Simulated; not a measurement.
# Bi2Cl2O2, PBE: a self-consistent calculation at fixed positions

Program: an electronic-structure code (development build), plane waves with its own PAW datasets. The cell is a crystal's, with a point defect. It was generated, and needn't be a real material. It carries a charge of +1 e.

## Input

Lengths are in Å, energies in eV and positions fractional. Keys for the starting density, mixing and convergence are left out.

```yaml
crystal:
  lattice:
    - [3.85796, -0.032048, 0.066658]
    - [-0.032048, 3.839851, -0.13473]
    - [0.12629, -0.25526, 7.410951]
  atoms:
    - { symbol: Bi, position: [0.055183, 0.489334, 0.190943] }
    - { symbol: Cl, position: [0.524979, 0.014378, 0.83705] }
    - { symbol: O, position: [0.017386, 0.018938, 0.015897] }
    - { symbol: O, position: [0.436727, 0.49121, 0.987954] }
    - { symbol: Cl, position: [0.939445, 0.517365, 0.643325] }
    - { symbol: Bi, position: [0.457935, 0.975946, 0.33715] }
kpoints:
  mp_grid: { grid: [5, 5, 3], shift: [0.0, 0.0, 0.5] }
magnetization:
  spin_polarized: false
scf:
  occupations: { method: fermi_dirac }
  lower_state_search: "off"
hamiltonian:
  pseudopotentials: { kind: paw }
  xc: pbe
total_charge: 1
basis:
  ecutwfc: 420
```

## Result

- Free energy: -28087.0771 eV per cell, -4681.1795 eV per atom (its zero depends on the PAW datasets)
- Energy extrapolated to zero smearing: -28087.0080 eV per cell
- Valence electrons: 55
- k-points at the start of the run: 38
- Spin: not polarised

Electrons near each atom are the smooth valence density's integral over a sphere (radii in Å: Bi 1.40, Cl 1.28, O 0.95). The spheres may overlap, only waves up to 11 Å⁻¹ are summed, and the values aren't ionic charges.

| Atom | Electrons |
|---|---|
| Bi 1 | 13.01 |
| Cl 2 | 5.78 |
| O 3 | 5.42 |
| O 4 | 5.45 |
| Cl 5 | 5.94 |
| Bi 6 | 12.74 |

Long-wave Fourier components of the smooth valence density, as the integral over the cell of the density times exp(-iG·r), in electrons:

| h k l | d, Å | Re | Im |
|---|---|---|---|
| 0 0 1 | 7.394 | 8.64 | -13.3 |
| 1 0 0 | 3.856 | 0.10 | -5.92 |
| 0 1 0 | 3.833 | -0.35 | 0.08 |
| 0 0 2 | 3.697 | -4.75 | 1.26 |
| 0 1 -1 | 3.503 | -3.76 | -2.34 |
| 1 0 1 | 3.467 | -3.00 | -4.47 |
| 1 0 -1 | 3.373 | 9.66 | -1.21 |
| 0 1 1 | 3.311 | -2.59 | -1.95 |
| 0 1 -2 | 2.758 | 2.12 | -15.8 |
| 1 -1 0 | 2.739 | -11.0 | 2.25 |
| 1 0 2 | 2.714 | 0.01 | -16.6 |
| 1 1 0 | 2.698 | -10.9 | -0.12 |
| 1 -1 1 | 2.632 | 11.7 | 10.8 |
| 1 0 -2 | 2.625 | -1.64 | 16.4 |

This state isn't known to be the ground state.
